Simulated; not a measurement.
# B2Pt6Na2, PBE: a self-consistent calculation at fixed positions

Program: an electronic-structure code (development build), plane waves with its own PAW datasets. The cell is strained, with displaced atoms. It was generated, and needn't be a real material.

## Input

Lengths are in Å, energies in eV and positions fractional. Keys for the starting density, mixing and convergence are left out.

```yaml
crystal:
  lattice:
    - [2.778081, 4.794182, 0.01629]
    - [-2.773105, 4.791309, -0.008262]
    - [0.024362, 0.004599, 5.496076]
  atoms:
    - { symbol: B, position: [0.342131, 0.355863, 0.498679] }
    - { symbol: B, position: [0.682407, 0.668615, 0.490542] }
    - { symbol: Pt, position: [0.485582, 0.50519, 0.245377] }
    - { symbol: Pt, position: [0.478912, 0.000328, 0.234576] }
    - { symbol: Pt, position: [0.018639, 0.500931, 0.244065] }
    - { symbol: Pt, position: [0.014349, 0.483561, 0.769353] }
    - { symbol: Pt, position: [0.508929, 0.977278, 0.740932] }
    - { symbol: Pt, position: [0.490186, 0.525392, 0.75908] }
    - { symbol: Na, position: [0.023933, 0.973566, 0.008868] }
    - { symbol: Na, position: [0.02564, 0.996782, 0.462828] }
kpoints:
  mp_grid: { grid: [4, 4, 4], shift: [0.5, 0.5, 0.0] }
magnetization:
  spin_polarized: false
scf:
  occupations: { method: fermi_dirac }
  lower_state_search: "off"
hamiltonian:
  pseudopotentials: { kind: paw }
  xc: pbe
basis:
  ecutwfc: 420
```

## Result

- Free energy: -78426.1991 eV per cell, -7842.6199 eV per atom (its zero depends on the PAW datasets)
- Energy extrapolated to zero smearing: -78426.1508 eV per cell
- Valence electrons: 132
- k-points at the start of the run: 32
- Spin: not polarised

Electrons near each atom are the smooth valence density's integral over a sphere (radii in Å: B 1.15, Pt 1.40, Na 1.40). The spheres may overlap, only waves up to 11 Å⁻¹ are summed, and the values aren't ionic charges.

| Atom | Electrons |
|---|---|
| B 1 | 3.48 |
| B 2 | 3.42 |
| Pt 3 | 17.32 |
| Pt 4 | 17.18 |
| Pt 5 | 17.30 |
| Pt 6 | 17.15 |
| Pt 7 | 17.25 |
| Pt 8 | 17.23 |
| Na 9 | 8.49 |
| Na 10 | 8.45 |

Long-wave Fourier components of the smooth valence density, as its integral over the cell times exp(-iG·r), in electrons:

| h k l | d, Å | Re | Im |
|---|---|---|---|
| 0 0 1 | 5.496 | -0.10 | -2.52 |
| 1 0 0 | 4.806 | -15.9 | -8.63 |
| 0 1 0 | 4.801 | -16.0 | 5.07 |
| 1 1 0 | 4.793 | -15.5 | -2.81 |
| 1 0 1 | 3.633 | -1.02 | -2.69 |
| 0 1 -1 | 3.628 | 1.36 | 2.54 |
| 1 1 1 | 3.615 | 3.28 | -1.38 |
| 1 1 -1 | 3.609 | -2.37 | 2.87 |
| 0 1 1 | 3.604 | -2.37 | -1.01 |
| 1 0 -1 | 3.603 | 5.61 | 1.61 |
| 1 -1 0 | 2.776 | -5.33 | 3.98 |
| 2 1 0 | 2.770 | -5.42 | 1.58 |
| 1 2 0 | 2.768 | -4.80 | -1.63 |
| 0 0 2 | 2.748 | -44.4 | 1.53 |

This state isn't known to be the ground state.
